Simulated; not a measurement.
# CeYbSe2, r2SCAN +U: a self-consistent calculation at fixed positions

Program: an electronic-structure code (development build), plane waves with its own PAW datasets. The cell is a known structure type with other elements put in, then strained and with its atoms displaced. It was generated, and needn't be a real material.

## Input

Lengths are in Å, energies in eV and positions fractional. Keys for the starting density, mixing and convergence are left out.

```yaml
crystal:
  lattice:
    - [2.094269, 3.597145, 0.006001]
    - [-2.101726, 3.60145, -0.005846]
    - [0.022705, -2.399376, 7.167572]
  atoms:
    - { symbol: Ce, position: [0.043908, 0.992694, 0.053142] }
    - { symbol: Yb, position: [0.437362, 0.495917, 0.467463] }
    - { symbol: Se, position: [0.254586, 0.22979, 0.690505] }
    - { symbol: Se, position: [0.757333, 0.756914, 0.299403] }
kpoints:
  mp_grid: { grid: [5, 5, 3], shift: [0.0, 0.0, 0.5] }
magnetization:
  spin_polarized: false
scf:
  occupations: { method: gaussian, width: 0.1132 }
hamiltonian:
  pseudopotentials: { kind: paw }
  xc: r2scan
  hubbard:
    projectors: all-electron-ortho-atomic
    sites:
      - { species: Ce, l: f, u_eff: 4.18 }
      - { species: Yb, l: f, u_eff: 4.66 }
basis:
  ecutwfc: 500
```

## Result

- Free energy: -31356.7222 eV per cell, -7839.1805 eV per atom (its zero depends on the PAW datasets)
- Energy extrapolated to zero smearing: -31356.7053 eV per cell
- Valence electrons: 68
- k-points at the start of the run: 38
- Spin: not polarised

Electrons near each atom are the smooth valence density's integral over a sphere (radii in Å: Ce 1.40, Yb 1.40, Se 1.40). The spheres may overlap, only waves up to 11 Å⁻¹ are summed, and the values aren't ionic charges.

| Atom | Electrons |
|---|---|
| Ce 1 | 9.25 |
| Yb 2 | 22.30 |
| Se 3 | 15.12 |
| Se 4 | 15.39 |

Eigenvalues of the Hubbard occupation matrices (for one spin):

- Ce 1 4f: 0.00 0.00 0.00 0.01 0.01 0.01 0.57
- Yb 2 4f: 0.98 0.99 0.99 0.99 0.99 0.99 0.99

Long-wave Fourier components of the smooth valence density, as its integral over the cell times exp(-iG·r), in electrons:

| h k l | d, Å | Re | Im |
|---|---|---|---|
| 0 0 1 | 7.168 | -22.4 | -7.95 |
| 0 0 2 | 3.584 | 2.33 | 2.23 |
| 0 1 0 | 3.575 | -10.2 | -0.16 |
| 1 0 0 | 3.574 | -10.9 | -8.63 |
| 1 1 -1 | 3.550 | -5.94 | -3.37 |
| 0 1 -1 | 3.443 | -0.32 | -1.34 |
| 1 0 -1 | 3.427 | 0.63 | 5.21 |
| 1 1 0 | 3.413 | -2.02 | 5.90 |
| 1 0 1 | 3.010 | 38.0 | 6.59 |
| 0 1 1 | 3.001 | 40.4 | 3.93 |
| 1 1 -2 | 2.991 | 38.7 | 1.04 |
| 0 1 -2 | 2.780 | 0.08 | 8.28 |
| 1 0 -2 | 2.764 | 0.79 | 0.42 |
| 1 1 1 | 2.760 | -0.71 | -11.0 |

This state isn't known to be the ground state.
